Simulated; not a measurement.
# Ti2Rb4Cl11, PBE: a self-consistent calculation at fixed positions

Program: an electronic-structure code (development build), plane waves with its own PAW datasets. The cell is a crystal's, with a point defect. It was generated, and needn't be a real material.

## Input

Lengths are in Å, energies in eV and positions fractional. Keys for the starting density, mixing and convergence are left out.

```yaml
crystal:
  lattice:
    - [-4.673077, 9.611841, 4.850191]
    - [5.111063, 0.152184, 4.98381]
    - [5.056266, 4.894025, 0.206981]
  atoms:
    - { symbol: Ti, position: [0.001807, 0.005364, 0.985414] }
    - { symbol: Ti, position: [0.49549, 0.493918, 0.003043] }
    - { symbol: Rb, position: [0.124523, 0.376125, 0.232938] }
    - { symbol: Rb, position: [0.622714, 0.866131, 0.250548] }
    - { symbol: Rb, position: [0.378557, 0.134005, 0.730105] }
    - { symbol: Rb, position: [0.875667, 0.613771, 0.766857] }
    - { symbol: Cl, position: [0.384218, 0.635394, 0.199131] }
    - { symbol: Cl, position: [0.890162, 0.137251, 0.225556] }
    - { symbol: Cl, position: [0.105669, 0.865151, 0.245548] }
    - { symbol: Cl, position: [0.624309, 0.370567, 0.248473] }
    - { symbol: Cl, position: [0.105577, 0.878529, 0.776122] }
    - { symbol: Cl, position: [0.628746, 0.380123, 0.769606] }
    - { symbol: Cl, position: [0.382852, 0.624185, 0.757661] }
    - { symbol: Cl, position: [0.118596, 0.356078, 0.759388] }
    - { symbol: Cl, position: [0.616139, 0.843885, 0.77352] }
    - { symbol: Cl, position: [0.388674, 0.153125, 0.207301] }
    - { symbol: Cl, position: [0.89202, 0.625244, 0.242604] }
kpoints:
  mp_grid: { grid: [2, 3, 3], shift: [0.5, 0.5, 0.0] }
magnetization:
  spin_polarized: false
scf:
  occupations: { method: gaussian, width: 0.0227 }
  lower_state_search: "off"
hamiltonian:
  pseudopotentials: { kind: paw }
  xc: pbe
basis:
  ecutwfc: 420
```

## Result

- Free energy: -29971.8556 eV per cell, -1763.0503 eV per atom (its zero depends on the PAW datasets)
- Energy extrapolated to zero smearing: -29971.8513 eV per cell
- Valence electrons: 137
- k-points at the start of the run: 9
- Spin: not polarised

Electrons near each atom are the smooth valence density's integral over a sphere (radii in Å: Ti 1.40, Rb 1.40, Cl 1.28). The spheres may overlap, only waves up to 11 Å⁻¹ are summed, and the values aren't ionic charges.

| Atom | Electrons |
|---|---|
| Ti 1 | 11.23 |
| Ti 2 | 11.39 |
| Rb 3 | 7.46 |
| Rb 4 | 7.45 |
| Rb 5 | 7.45 |
| Rb 6 | 7.46 |
| Cl 7 | 6.29 |
| Cl 8 | 6.25 |
| Cl 9 | 6.27 |
| Cl 10 | 6.24 |
| Cl 11 | 6.31 |
| Cl 12 | 6.26 |
| Cl 13 | 6.29 |
| Cl 14 | 6.27 |
| Cl 15 | 6.28 |
| Cl 16 | 6.31 |
| Cl 17 | 6.25 |

Long-wave Fourier components of the smooth valence density, as its integral over the cell times exp(-iG·r), in electrons:

| h k l | d, Å | Re | Im |
|---|---|---|---|
| 1 0 0 | 11.035 | -3.86 | -3.92 |
| 0 1 1 | 6.124 | -5.52 | -2.65 |
| 0 1 0 | 5.872 | -6.69 | 2.89 |
| 1 1 1 | 5.851 | 25.1 | -5.07 |
| 1 0 1 | 5.797 | 3.67 | -5.25 |
| 1 -1 0 | 5.612 | 22.5 | -5.83 |
| 0 0 1 | 5.532 | 28.2 | -4.94 |
| 2 0 0 | 5.518 | 28.6 | -5.62 |
| 1 -1 -1 | 4.966 | 10.3 | -0.99 |
| 1 1 0 | 4.840 | 9.95 | -0.80 |
| 2 0 1 | 4.809 | 20.8 | -0.56 |
| 2 1 1 | 4.556 | 2.57 | -5.35 |
| 2 -1 0 | 4.432 | 4.01 | -6.34 |
| 1 0 -1 | 4.384 | -3.62 | 2.22 |

This state isn't known to be the ground state.
